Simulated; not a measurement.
# N9Lu2, a composed functional: a self-consistent calculation at fixed positions

Program: an electronic-structure code (development build), plane waves with its own PAW datasets. The cell is a crystal's, with a point defect. It was generated, and needn't be a real material.

## Input

Lengths are in Å, energies in eV and positions fractional. Keys for the starting density, mixing and convergence are left out.

```yaml
crystal:
  lattice:
    - [4.612664, 0.004424, 9.3e-05]
    - [-2.302501, 3.972539, 0.001091]
    - [0.000154, 0.00217, 7.629805]
  atoms:
    - { symbol: "N", position: [0.33546, 0.652881, 0.61998] }
    - { symbol: "N", position: [0.655957, 0.341363, 0.136888] }
    - { symbol: "N", position: [0.225617, 0.857216, 0.950858] }
    - { symbol: "N", position: [0.334555, 0.148527, 0.434829] }
    - { symbol: "N", position: [0.145349, 0.323955, 0.983387] }
    - { symbol: "N", position: [0.859836, 0.115519, 0.444307] }
    - { symbol: "N", position: [0.821032, 0.652389, 0.456175] }
    - { symbol: "N", position: [0.956398, 0.980736, 0.213137] }
    - { symbol: "N", position: [0.939302, 0.958962, 0.679073] }
    - { symbol: Lu, position: [0.25618, 0.659301, 0.238496] }
    - { symbol: Lu, position: [0.688273, 0.340244, 0.733207] }
kpoints:
  mp_grid: { grid: [5, 5, 3], shift: [0.0, 0.5, 0.0] }
magnetization:
  spin_polarized: false
scf:
  occupations: { method: fermi_dirac }
  lower_state_search: "off"
hamiltonian:
  pseudopotentials: { kind: paw }
  xc: { exchange: { rpw86: 0.11, slater: 0.89 }, correlation: pbe }
total_charge: -1
basis:
  ecutwfc: 420
```

## Result

- Free energy: -32200.3022 eV per cell, -2927.3002 eV per atom (its zero depends on the PAW datasets)
- Energy extrapolated to zero smearing: -32200.1620 eV per cell
- Valence electrons: 96
- k-points at the start of the run: 38
- Spin: not polarised

Electrons near each atom are the smooth valence density's integral over a sphere (radii in Å: N 1.02, Lu 1.40). The spheres may overlap, only waves up to 11 Å⁻¹ are summed, and the values aren't ionic charges.

| Atom | Electrons |
|---|---|
| N 1 | 4.25 |
| N 2 | 4.23 |
| N 3 | 4.27 |
| N 4 | 4.25 |
| N 5 | 4.25 |
| N 6 | 4.30 |
| N 7 | 4.31 |
| N 8 | 4.29 |
| N 9 | 4.30 |
| Lu 10 | 22.87 |
| Lu 11 | 22.70 |

Long-wave Fourier components of the smooth valence density, as its integral over the cell times exp(-iG·r), in electrons:

| h k l | d, Å | Re | Im |
|---|---|---|---|
| 0 0 1 | 7.630 | -6.05 | -3.56 |
| 1 0 0 | 3.993 | 0.11 | -3.03 |
| 1 -1 0 | 3.986 | -20.7 | -6.23 |
| 0 1 0 | 3.975 | -14.2 | -1.48 |
| 0 0 2 | 3.815 | -28.5 | -9.05 |
| 1 0 1 | 3.538 | -28.6 | -14.8 |
| 1 0 -1 | 3.537 | 30.4 | -1.98 |
| 1 -1 -1 | 3.534 | -24.6 | -1.70 |
| 1 -1 1 | 3.533 | 16.3 | 4.01 |
| 0 1 1 | 3.526 | 22.8 | -0.93 |
| 0 1 -1 | 3.524 | -26.7 | 0.71 |
| 1 0 2 | 2.759 | 9.14 | -0.46 |
| 1 0 -2 | 2.758 | 2.91 | -5.53 |
| 1 -1 -2 | 2.756 | 18.3 | -0.48 |

This state isn't known to be the ground state.
